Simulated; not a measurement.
# HfLi2S6, a composed functional: a self-consistent calculation at fixed positions

Program: an electronic-structure code (development build), plane waves with its own PAW datasets. The cell is a known structure type with other elements put in, at an estimated volume. It was generated, and needn't be a real material.

## Input

Lengths are in Å, energies in eV and positions fractional. Keys for the starting density, mixing and convergence are left out.

```yaml
crystal:
  lattice:
    - [2.865327, 4.962888, 0.0]
    - [-2.865327, 4.962888, 0.0]
    - [0.0, 0.0, 5.35063]
  atoms:
    - { symbol: Hf, position: [0.0, 0.0, 0.0] }
    - { symbol: Li, position: [0.3333, 0.3334, 0.5] }
    - { symbol: Li, position: [0.6667, 0.6666, 0.5] }
    - { symbol: S, position: [0.0, 0.3278, 0.2554] }
    - { symbol: S, position: [0.6722, 0.0, 0.2554] }
    - { symbol: S, position: [0.3278, 0.6722, 0.2554] }
    - { symbol: S, position: [0.6722, 0.3278, 0.7446] }
    - { symbol: S, position: [0.3278, 0.0, 0.7446] }
    - { symbol: S, position: [0.0, 0.6722, 0.7446] }
kpoints:
  mp_grid: { grid: [2, 2, 2], shift: [0, 0, 0] }
magnetization:
  spin_polarized: false
scf:
  occupations: { method: fermi_dirac }
hamiltonian:
  pseudopotentials: { kind: paw }
  xc:
    exchange: pbe
    correlation: pbe
    exx: { coeff: 0.274, omega: 0.198 }
basis:
  ecutwfc: 420
```

## Result

The hybrid ran on the mesh above. Its free energy and density were then corrected to a 4×4×4 mesh, by adding the change that a PBE run showed between the two meshes.

- Free energy: -21546.3676 eV per cell, -2394.0408 eV per atom (its zero depends on the PAW datasets)
- Valence electrons: 68
- k-points at the start of the run: 6
- Spin: not polarised

Electrons near each atom are the smooth valence density's integral over a sphere (radii in Å: Hf 1.40, Li 1.40, S 1.32). The spheres may overlap, only waves up to 11 Å⁻¹ are summed, and the values aren't ionic charges.

| Atom | Electrons |
|---|---|
| Hf 1 | 24.74 |
| Li 2 | 3.54 |
| Li 3 | 3.54 |
| S 4 | 5.24 |
| S 5 | 5.24 |
| S 6 | 5.24 |
| S 7 | 5.24 |
| S 8 | 5.24 |
| S 9 | 5.24 |

Long-wave Fourier components of the smooth valence density, as its integral over the cell times exp(-iG·r), in electrons:

| h k l | d, Å | Re | Im |
|---|---|---|---|
| 0 0 1 | 5.351 | 16.6 | 0.00 |
| 0 1 0 | 4.963 | 20.1 | 0.00 |
| 1 1 0 | 4.963 | 20.1 | 0.00 |
| 1 0 0 | 4.963 | 20.1 | 0.00 |
| 0 1 1 | 3.639 | 21.5 | 0.00 |
| 0 1 -1 | 3.639 | 21.5 | 0.00 |
| 1 1 1 | 3.639 | 21.5 | 0.00 |
| 1 1 -1 | 3.639 | 21.5 | 0.00 |
| 1 0 1 | 3.639 | 21.5 | 0.00 |
| 1 0 -1 | 3.639 | 21.5 | 0.00 |
| 1 2 0 | 2.865 | 13.5 | 0.00 |
| 1 -1 0 | 2.865 | 13.5 | 0.00 |
| 2 1 0 | 2.865 | 13.5 | 0.00 |
| 0 0 2 | 2.675 | 7.19 | 0.00 |

This state isn't known to be the ground state.
